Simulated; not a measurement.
# SrH2I2, a composed functional: a self-consistent calculation at fixed positions

Program: an electronic-structure code (development build), plane waves with its own PAW datasets. The cell is a crystal's, with a point defect. It was generated, and needn't be a real material.

## Input

Lengths are in Å, energies in eV and positions fractional. Keys for the starting density, mixing and convergence are left out.

```yaml
crystal:
  lattice:
    - [4.454372, -0.000451, 0.014305]
    - [-0.000451, 4.45712, -0.003163]
    - [0.027654, -0.006115, 8.621176]
  atoms:
    - { symbol: Sr, position: [0.463602, 0.954949, 0.799307] }
    - { symbol: H, position: [0.011466, 0.942352, 0.007787] }
    - { symbol: H, position: [0.495334, 0.585367, 0.011067] }
    - { symbol: I, position: [0.006326, 0.517707, 0.693419] }
    - { symbol: I, position: [0.476081, 0.925199, 0.282079] }
kpoints:
  mp_grid: { grid: [4, 4, 2], shift: [0.0, 0.0, 0.0] }
magnetization:
  spin_polarized: false
scf:
  occupations: { method: fermi_dirac }
  lower_state_search: "off"
hamiltonian:
  pseudopotentials: { kind: paw }
  xc: { exchange: { rpbe: 0.89, pbe: 0.11 }, correlation: pbe }
basis:
  ecutwfc: 420
```

## Result

- Free energy: -18623.7113 eV per cell, -3724.7423 eV per atom (its zero depends on the PAW datasets)
- Energy extrapolated to zero smearing: -18623.5917 eV per cell
- Valence electrons: 46
- k-points at the start of the run: 20
- Spin: not polarised

Electrons near each atom are the smooth valence density's integral over a sphere (radii in Å: Sr 1.40, H 0.66, I 1.40). The spheres may overlap, only waves up to 11 Å⁻¹ are summed, and the values aren't ionic charges.

| Atom | Electrons |
|---|---|
| Sr 1 | 8.01 |
| H 2 | 0.51 |
| H 3 | 0.51 |
| I 4 | 15.19 |
| I 5 | 14.92 |

Long-wave Fourier components of the smooth valence density, as its integral over the cell times exp(-iG·r), in electrons:

| h k l | d, Å | Re | Im |
|---|---|---|---|
| 0 0 1 | 8.621 | -3.99 | 7.38 |
| 0 1 0 | 4.457 | 4.85 | 10.0 |
| 1 0 0 | 4.454 | -6.01 | -4.09 |
| 0 0 2 | 4.311 | -25.2 | 0.24 |
| 1 0 1 | 3.968 | -3.63 | 18.0 |
| 0 1 -1 | 3.962 | 1.39 | 16.4 |
| 0 1 1 | 3.957 | 6.45 | -17.1 |
| 1 0 -1 | 3.947 | -3.59 | -17.9 |
| 1 -1 0 | 3.151 | -24.1 | 2.91 |
| 1 1 0 | 3.150 | -21.9 | -7.05 |
| 1 0 2 | 3.108 | 6.34 | -11.0 |
| 0 1 -2 | 3.101 | -2.47 | -18.7 |
| 0 1 2 | 3.096 | -6.25 | 7.43 |
| 1 0 -2 | 3.088 | 4.36 | 16.0 |

This state isn't known to be the ground state.
